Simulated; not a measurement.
# Ni2Sb2Mn2, PBE: a self-consistent calculation at fixed positions

Program: an electronic-structure code (development build), plane waves with its own PAW datasets. The cell is strained, with displaced atoms. It was generated, and needn't be a real material.

## Input

Lengths are in Å, energies in eV and positions fractional. Keys for the starting density, mixing and convergence are left out.

```yaml
crystal:
  lattice:
    - [-5.863839, 2.81511, 2.932273]
    - [2.814434, -0.203669, 2.900971]
    - [2.839601, 2.859309, -0.228835]
  atoms:
    - { symbol: Ni, position: [0.261959, 0.768312, 0.749973] }
    - { symbol: Ni, position: [0.733946, 0.132215, 0.270896] }
    - { symbol: Sb, position: [0.973692, 0.851496, 0.066001] }
    - { symbol: Sb, position: [0.474234, 0.460867, 0.476063] }
    - { symbol: Mn, position: [0.101444, 0.348843, 0.351389] }
    - { symbol: Mn, position: [0.586468, 0.841316, 0.822271] }
kpoints:
  mp_grid: { grid: [3, 5, 5], shift: [0.0, 0.5, 0.0] }
magnetization:
  spin_polarized: false
scf:
  occupations: { method: fermi_dirac }
  lower_state_search: "off"
hamiltonian:
  pseudopotentials: { kind: paw }
  xc: pbe
basis:
  ecutwfc: 420
```

## Result

- Free energy: -32442.7584 eV per cell, -5407.1264 eV per atom (its zero depends on the PAW datasets)
- Energy extrapolated to zero smearing: -32442.5830 eV per cell
- Valence electrons: 96
- k-points at the start of the run: 38
- Spin: not polarised

Electrons near each atom are the smooth valence density's integral over a sphere (radii in Å: Ni 1.38, Sb 1.40, Mn 1.40). The spheres may overlap, only waves up to 11 Å⁻¹ are summed, and the values aren't ionic charges.

| Atom | Electrons |
|---|---|
| Ni 1 | 17.72 |
| Ni 2 | 17.61 |
| Sb 3 | 13.43 |
| Sb 4 | 13.45 |
| Mn 5 | 15.07 |
| Mn 6 | 15.17 |

Long-wave Fourier components of the smooth valence density, as its integral over the cell times exp(-iG·r), in electrons:

| h k l | d, Å | Re | Im |
|---|---|---|---|
| 1 0 0 | 6.632 | -3.69 | -1.08 |
| 0 1 0 | 3.619 | 7.29 | 9.75 |
| 0 0 1 | 3.578 | -4.46 | -4.39 |
| 1 0 -1 | 3.502 | -9.24 | 26.1 |
| 1 -1 0 | 3.465 | -9.33 | 23.0 |
| 1 -1 -1 | 3.374 | -7.06 | -0.63 |
| 2 0 0 | 3.316 | -1.43 | -14.9 |
| 0 1 1 | 3.158 | -17.6 | 21.2 |
| 1 1 0 | 2.950 | 15.0 | 11.0 |
| 1 0 1 | 2.885 | 24.8 | -9.53 |
| 2 -1 -1 | 2.876 | 22.1 | -7.21 |
| 2 0 -1 | 2.769 | 4.26 | 4.73 |
| 2 -1 0 | 2.715 | -6.53 | -4.18 |
| 1 1 1 | 2.515 | 12.8 | 3.08 |

This state isn't known to be the ground state.
